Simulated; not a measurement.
# Ce2As2, PBE +U: a self-consistent calculation at fixed positions

Program: an electronic-structure code (development build), plane waves with its own PAW datasets. The cell is a known structure type with other elements put in, at an estimated volume. It was generated, and needn't be a real material.

## Input

Lengths are in Å, energies in eV and positions fractional. Keys for the starting density, mixing and convergence are left out.

```yaml
crystal:
  lattice:
    - [5.87063502, 2.93531751, 2.93531751]
    - [2.93531751, 5.87063502, 2.93531751]
    - [2.93531751, 2.93531751, 5.87063502]
  atoms:
    - { symbol: Ce, position: [0.0, 0.0, 0.0], spin: 1.0 }
    - { symbol: Ce, position: [0.5, 0.5, 0.5], spin: 1.0 }
    - { symbol: As, position: [0.25, 0.25, 0.25] }
    - { symbol: As, position: [0.75, 0.75, 0.75] }
kpoints:
  mp_grid: { grid: [5, 5, 5], shift: [0.5, 0.5, 0.5] }
magnetization:
  spin_polarized: true
scf:
  occupations: { method: gaussian, width: 0.0197 }
hamiltonian:
  pseudopotentials: { kind: paw }
  xc: pbe
  hubbard:
    projectors: all-electron-ortho-atomic
    sites: [{ species: Ce, l: f, u_eff: 5.08 }]
basis:
  ecutwfc: 420
```

## Result

- Free energy: -22867.5651 eV per cell, -5716.8913 eV per atom (its zero depends on the PAW datasets)
- Energy extrapolated to zero smearing: -22867.5651 eV per cell
- Valence electrons: 54
- k-points at the start of the run: 19
- Spin: collinear
- Total spin moment of the cell: about 1.9 μB

Electrons near each atom are the smooth valence density's integral over a sphere (radii in Å: Ce 1.40, As 1.40). The spheres may overlap, only waves up to 11 Å⁻¹ are summed, and the values aren't ionic charges. The spin moments are the program's own, from other spheres that don't overlap.

| Atom | Electrons | Spin moment, μB |
|---|---|---|
| Ce 1 | 9.39 | 0.96 |
| Ce 2 | 9.39 | 0.96 |
| As 3 | 14.30 | -0.04 |
| As 4 | 14.30 | -0.04 |

Long-wave Fourier components of the smooth valence density, as its integral over the cell times exp(-iG·r), in electrons:

| h k l | d, Å | Re | Im |
|---|---|---|---|
| 0 1 1 | 3.389 | -10.8 | 0.00 |
| 1 0 1 | 3.389 | -10.8 | 0.00 |
| 1 1 0 | 3.389 | -10.8 | 0.00 |
| 2 2 2 | 3.389 | -10.8 | 0.00 |
| 1 1 2 | 2.935 | 28.8 | 0.00 |
| 1 2 1 | 2.935 | 28.8 | 0.00 |
| 2 1 1 | 2.935 | 28.8 | 0.00 |
| 0 1 -1 | 2.076 | 18.4 | 0.00 |
| 1 0 -1 | 2.076 | 18.4 | 0.00 |
| 1 -1 0 | 2.076 | 18.4 | 0.00 |
| 2 3 3 | 2.076 | 18.4 | 0.00 |
| 3 2 3 | 2.076 | 18.4 | 0.00 |
| 3 3 2 | 2.076 | 18.4 | 0.00 |
| 3 2 1 | 1.770 | -10.9 | 0.00 |

This state isn't known to be the ground state. An open f shell has many self-consistent states, and a run often ends in a higher one.
